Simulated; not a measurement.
# NaRbO8Pt6, r2SCAN: a self-consistent calculation at fixed positions

Program: an electronic-structure code (development build), plane waves with its own PAW datasets. The cell is a crystal's, with a point defect. It was generated, and needn't be a real material.

## Input

Lengths are in Å, energies in eV and positions fractional. Keys for the starting density, mixing and convergence are left out.

```yaml
crystal:
  lattice:
    - [6.035063, 0.02285, 0.002236]
    - [0.02285, 6.046441, -0.005874]
    - [0.002236, -0.005874, 6.011406]
  atoms:
    - { symbol: Na, position: [0.988727, 0.969077, 0.011623] }
    - { symbol: Rb, position: [0.519519, 0.501788, 0.480821] }
    - { symbol: O, position: [0.287818, 0.248727, 0.232855] }
    - { symbol: O, position: [0.250294, 0.702709, 0.732866] }
    - { symbol: O, position: [0.731769, 0.762317, 0.226867] }
    - { symbol: O, position: [0.738936, 0.181417, 0.74897] }
    - { symbol: O, position: [0.745373, 0.761667, 0.738296] }
    - { symbol: O, position: [0.746891, 0.260093, 0.236224] }
    - { symbol: O, position: [0.29163, 0.237451, 0.720267] }
    - { symbol: O, position: [0.265305, 0.751073, 0.238425] }
    - { symbol: Pt, position: [0.211594, 0.015133, 0.499413] }
    - { symbol: Pt, position: [0.507661, 0.741117, 0.022788] }
    - { symbol: Pt, position: [0.756798, 0.976163, 0.520392] }
    - { symbol: Pt, position: [0.481093, 0.247725, 0.013441] }
    - { symbol: Pt, position: [0.006456, 0.494041, 0.745136] }
    - { symbol: Pt, position: [0.010103, 0.504598, 0.282163] }
kpoints:
  mp_grid: { grid: [3, 3, 3], shift: [0.0, 0.0, 0.0] }
magnetization:
  spin_polarized: false
scf:
  occupations: { method: tetrahedron }
  lower_state_search: "off"
hamiltonian:
  pseudopotentials: { kind: paw }
  xc: r2scan
total_charge: -1
basis:
  ecutwfc: 500
```

## Result

- Free energy: -84508.3499 eV per cell, -5281.7719 eV per atom (its zero depends on the PAW datasets)
- Valence electrons: 175
- k-points at the start of the run: 14
- Spin: not polarised

Electrons near each atom are the smooth valence density's integral over a sphere (radii in Å: Na 1.40, Rb 1.40, O 0.95, Pt 1.40). The spheres may overlap, only waves up to 11 Å⁻¹ are summed, and the values aren't ionic charges.

| Atom | Electrons |
|---|---|
| Na 1 | 8.31 |
| Rb 2 | 7.75 |
| O 3 | 5.80 |
| O 4 | 5.61 |
| O 5 | 5.76 |
| O 6 | 5.70 |
| O 7 | 5.73 |
| O 8 | 5.59 |
| O 9 | 5.65 |
| O 10 | 5.67 |
| Pt 11 | 16.93 |
| Pt 12 | 17.28 |
| Pt 13 | 17.44 |
| Pt 14 | 17.38 |
| Pt 15 | 16.87 |
| Pt 16 | 16.77 |

Long-wave Fourier components of the smooth valence density, as its integral over the cell times exp(-iG·r), in electrons:

| h k l | d, Å | Re | Im |
|---|---|---|---|
| 0 1 0 | 6.046 | 1.48 | 2.60 |
| 1 0 0 | 6.035 | 0.85 | -0.46 |
| 0 0 1 | 6.011 | -2.65 | -2.79 |
| 1 1 0 | 4.288 | -16.0 | 7.80 |
| 0 1 -1 | 4.267 | -12.3 | -2.31 |
| 1 0 1 | 4.261 | -22.9 | 4.34 |
| 0 1 1 | 4.259 | -9.90 | 3.67 |
| 1 0 -1 | 4.257 | -18.6 | -3.95 |
| 1 -1 0 | 4.255 | -4.15 | 2.44 |
| 1 1 -1 | 3.492 | 8.65 | 4.26 |
| 1 1 1 | 3.489 | -2.87 | -0.11 |
| 1 -1 1 | 3.476 | -3.02 | -1.62 |
| 1 -1 -1 | 3.470 | 4.51 | 0.21 |
| 0 2 0 | 3.023 | -1.02 | -2.41 |

This state isn't known to be the ground state.
